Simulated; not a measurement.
# S8Cu2P2Na2, r2SCAN: a self-consistent calculation at fixed positions

Program: an electronic-structure code (development build), plane waves with its own PAW datasets. The cell is a known structure type with other elements put in, then strained and with its atoms displaced. It was generated, and needn't be a real material.

## Input

Lengths are in Å, energies in eV and positions fractional. Keys for the starting density, mixing and convergence are left out.

```yaml
crystal:
  lattice:
    - [0.028696, 7.248287, 0.058255]
    - [7.282108, 0.028696, 0.218749]
    - [3.472336, 3.589739, -5.803463]
  atoms:
    - { symbol: S, position: [0.277597, 0.492152, 0.707615] }
    - { symbol: S, position: [0.483186, 0.999548, 0.714878] }
    - { symbol: S, position: [0.995756, 0.799833, 0.69891] }
    - { symbol: S, position: [0.788309, 0.314182, 0.707786] }
    - { symbol: S, position: [0.208709, 0.703336, 0.285456] }
    - { symbol: S, position: [0.010148, 0.212931, 0.270746] }
    - { symbol: S, position: [0.51351, 0.011635, 0.278726] }
    - { symbol: S, position: [0.7029, 0.513278, 0.287749] }
    - { symbol: Cu, position: [0.008055, 0.509225, 0.9932] }
    - { symbol: Cu, position: [0.511557, 0.0196, 0.984284] }
    - { symbol: P, position: [0.251252, 0.751219, 0.488297] }
    - { symbol: P, position: [0.750638, 0.22039, 0.509638] }
    - { symbol: Na, position: [0.244694, 0.261449, 0.501857] }
    - { symbol: Na, position: [0.739893, 0.739436, 0.511271] }
kpoints:
  mp_grid: { grid: [3, 3, 3], shift: [0.5, 0.0, 0.0] }
magnetization:
  spin_polarized: false
scf:
  occupations: { method: fermi_dirac }
  lower_state_search: "off"
hamiltonian:
  pseudopotentials: { kind: paw }
  xc: r2scan
basis:
  ecutwfc: 500
```

## Result

- Free energy: -25011.4774 eV per cell, -1786.5341 eV per atom (its zero depends on the PAW datasets)
- Energy extrapolated to zero smearing: -25011.4014 eV per cell
- Valence electrons: 114
- k-points at the start of the run: 14
- Spin: not polarised

Electrons near each atom are the smooth valence density's integral over a sphere (radii in Å: S 1.32, Cu 1.40, P 1.39, Na 1.40). The spheres may overlap, only waves up to 11 Å⁻¹ are summed, and the values aren't ionic charges.

| Atom | Electrons |
|---|---|
| S 1 | 5.60 |
| S 2 | 5.60 |
| S 3 | 5.56 |
| S 4 | 5.51 |
| S 5 | 5.66 |
| S 6 | 5.59 |
| S 7 | 5.47 |
| S 8 | 5.34 |
| Cu 9 | 18.71 |
| Cu 10 | 18.71 |
| P 11 | 6.08 |
| P 12 | 5.74 |
| Na 13 | 8.20 |
| Na 14 | 8.19 |

Long-wave Fourier components of the smooth valence density, as its integral over the cell times exp(-iG·r), in electrons:

| h k l | d, Å | Re | Im |
|---|---|---|---|
| 0 1 0 | 6.375 | -1.26 | -1.16 |
| 1 0 0 | 6.229 | -0.06 | 0.03 |
| 1 0 1 | 6.142 | -0.50 | -0.17 |
| 0 1 1 | 6.039 | 1.23 | -1.07 |
| 0 0 1 | 5.933 | 2.49 | 2.68 |
| 1 1 1 | 5.152 | -37.2 | 1.32 |
| 1 -1 0 | 5.115 | -37.7 | -0.35 |
| 1 1 0 | 3.999 | -39.4 | 4.53 |
| 1 -1 1 | 3.936 | -38.1 | -3.35 |
| 1 -1 -1 | 3.815 | -40.1 | 0.55 |
| 1 1 2 | 3.789 | -38.3 | 1.81 |
| 0 2 1 | 3.636 | 40.3 | -2.97 |
| 2 0 1 | 3.624 | 42.3 | -1.26 |
| 0 1 -1 | 3.567 | 0.81 | -2.21 |

This state isn't known to be the ground state.
